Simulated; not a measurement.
# NiAs, r2SCAN: a self-consistent calculation at fixed positions

Program: an electronic-structure code (development build), plane waves with its own PAW datasets. The cell is a known structure type with other elements put in, then strained and with its atoms displaced. It was generated, and needn't be a real material.

## Input

Lengths are in Å, energies in eV and positions fractional. Keys for the starting density, mixing and convergence are left out.

```yaml
crystal:
  lattice:
    - [2.947069, 0.007641, 0.002232]
    - [0.007641, 2.88951, -0.029459]
    - [0.002232, -0.029459, 3.041216]
  atoms:
    - { symbol: Ni, position: [0.008435, 0.013348, 0.059686] }
    - { symbol: As, position: [0.459851, 0.490493, 0.458874] }
kpoints:
  mp_grid: { grid: [6, 6, 6], shift: [0.5, 0.0, 0.0] }
magnetization:
  spin_polarized: false
scf:
  occupations: { method: fermi_dirac }
  lower_state_search: "off"
hamiltonian:
  pseudopotentials: { kind: paw }
  xc: r2scan
basis:
  ecutwfc: 500
```

## Result

- Free energy: -10709.5236 eV per cell, -5354.7618 eV per atom (its zero depends on the PAW datasets)
- Energy extrapolated to zero smearing: -10709.5091 eV per cell
- Valence electrons: 33
- k-points at the start of the run: 108
- Spin: not polarised

Electrons near each atom are the smooth valence density's integral over a sphere (radii in Å: Ni 1.38, As 1.40). The spheres may overlap, only waves up to 11 Å⁻¹ are summed, and the values aren't ionic charges.

| Atom | Electrons |
|---|---|
| Ni 1 | 17.97 |
| As 2 | 14.36 |

Long-wave Fourier components of the smooth valence density, as the integral over the cell of the density times exp(-iG·r), in electrons:

| h k l | d, Å | Re | Im |
|---|---|---|---|
| 0 0 1 | 3.041 | 2.98 | -7.67 |
| 1 0 0 | 2.947 | 3.91 | -3.22 |
| 0 1 0 | 2.889 | 3.58 | -1.72 |
| 1 0 1 | 2.118 | 16.6 | -0.96 |
| 0 1 -1 | 2.116 | 17.9 | 1.71 |
| 1 0 -1 | 2.115 | 18.0 | 3.47 |
| 0 1 1 | 2.074 | 16.7 | -2.55 |
| 1 1 0 | 2.068 | 17.7 | 0.76 |
| 1 -1 0 | 2.058 | 18.0 | 1.73 |
| 1 1 -1 | 1.721 | 2.84 | 1.83 |
| 1 -1 1 | 1.716 | 3.15 | -5.70 |
| 1 1 1 | 1.700 | 2.86 | -7.62 |
| 1 -1 -1 | 1.692 | 2.35 | 3.93 |
| 0 0 2 | 1.520 | 10.3 | -2.89 |

This state isn't known to be the ground state. Spin polarisation was switched off, and a magnetic state may lie much lower.
